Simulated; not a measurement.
# Fe2Rb2S4, PBE: a self-consistent calculation at fixed positions

Program: an electronic-structure code (development build), plane waves with its own PAW datasets. The cell is disordered. It was generated, and needn't be a real material.

## Input

Lengths are in Å, energies in eV and positions fractional. Keys for the starting density, mixing and convergence are left out.

```yaml
crystal:
  lattice:
    - [5.574841, 0.120231, 0.472635]
    - [-0.583059, 5.750365, 1.464061]
    - [-1.188615, 0.58394, 6.942243]
  atoms:
    - { symbol: Fe, position: [0.833509, 0.50005, 0.652748] }
    - { symbol: Fe, position: [0.522691, 0.369239, 0.370545] }
    - { symbol: Rb, position: [0.022406, 0.064541, 0.528058] }
    - { symbol: Rb, position: [0.900813, 0.785981, 0.105747] }
    - { symbol: S, position: [0.506202, 0.816561, 0.536517] }
    - { symbol: S, position: [0.374691, 0.063695, 0.19064] }
    - { symbol: S, position: [0.134032, 0.398392, 0.972273] }
    - { symbol: S, position: [0.422197, 5.0e-06, 0.872744] }
kpoints:
  mp_grid: { grid: [3, 3, 3], shift: [0.5, 0.5, 0.0] }
magnetization:
  spin_polarized: false
scf:
  occupations: { method: fermi_dirac }
  lower_state_search: "off"
hamiltonian:
  pseudopotentials: { kind: paw }
  xc: pbe
basis:
  ecutwfc: 420
```

## Result

- Free energy: -19097.2965 eV per cell, -2387.1621 eV per atom (its zero depends on the PAW datasets)
- Energy extrapolated to zero smearing: -19096.9258 eV per cell
- Valence electrons: 74
- k-points at the start of the run: 14
- Spin: not polarised

Electrons near each atom are the smooth valence density's integral over a sphere (radii in Å: Fe 1.40, Rb 1.40, S 1.32). The spheres may overlap, only waves up to 11 Å⁻¹ are summed, and the values aren't ionic charges.

| Atom | Electrons |
|---|---|
| Fe 1 | 15.00 |
| Fe 2 | 14.95 |
| Rb 3 | 7.51 |
| Rb 4 | 7.49 |
| S 5 | 5.08 |
| S 6 | 5.14 |
| S 7 | 5.09 |
| S 8 | 5.05 |

Long-wave Fourier components of the smooth valence density, as its integral over the cell times exp(-iG·r), in electrons:

| h k l | d, Å | Re | Im |
|---|---|---|---|
| 0 0 1 | 6.638 | -14.5 | -0.78 |
| 0 1 0 | 5.610 | -8.98 | -6.81 |
| 1 0 0 | 5.574 | -3.73 | 8.52 |
| 0 1 1 | 5.234 | 3.93 | 2.12 |
| 1 0 -1 | 4.419 | 12.9 | -22.7 |
| 1 0 1 | 4.133 | -0.13 | 2.68 |
| 1 -1 0 | 4.015 | 3.92 | -22.1 |
| 1 -1 -1 | 3.981 | -0.74 | 21.1 |
| 1 1 0 | 3.897 | -5.59 | -6.49 |
| 0 1 -1 | 3.716 | 13.6 | 11.4 |
| 1 1 1 | 3.669 | 4.38 | -1.06 |
| 0 1 2 | 3.397 | 19.4 | 2.03 |
| 0 0 2 | 3.319 | 4.22 | -4.67 |
| 1 1 -1 | 3.118 | -28.7 | 17.6 |

This state isn't known to be the ground state.
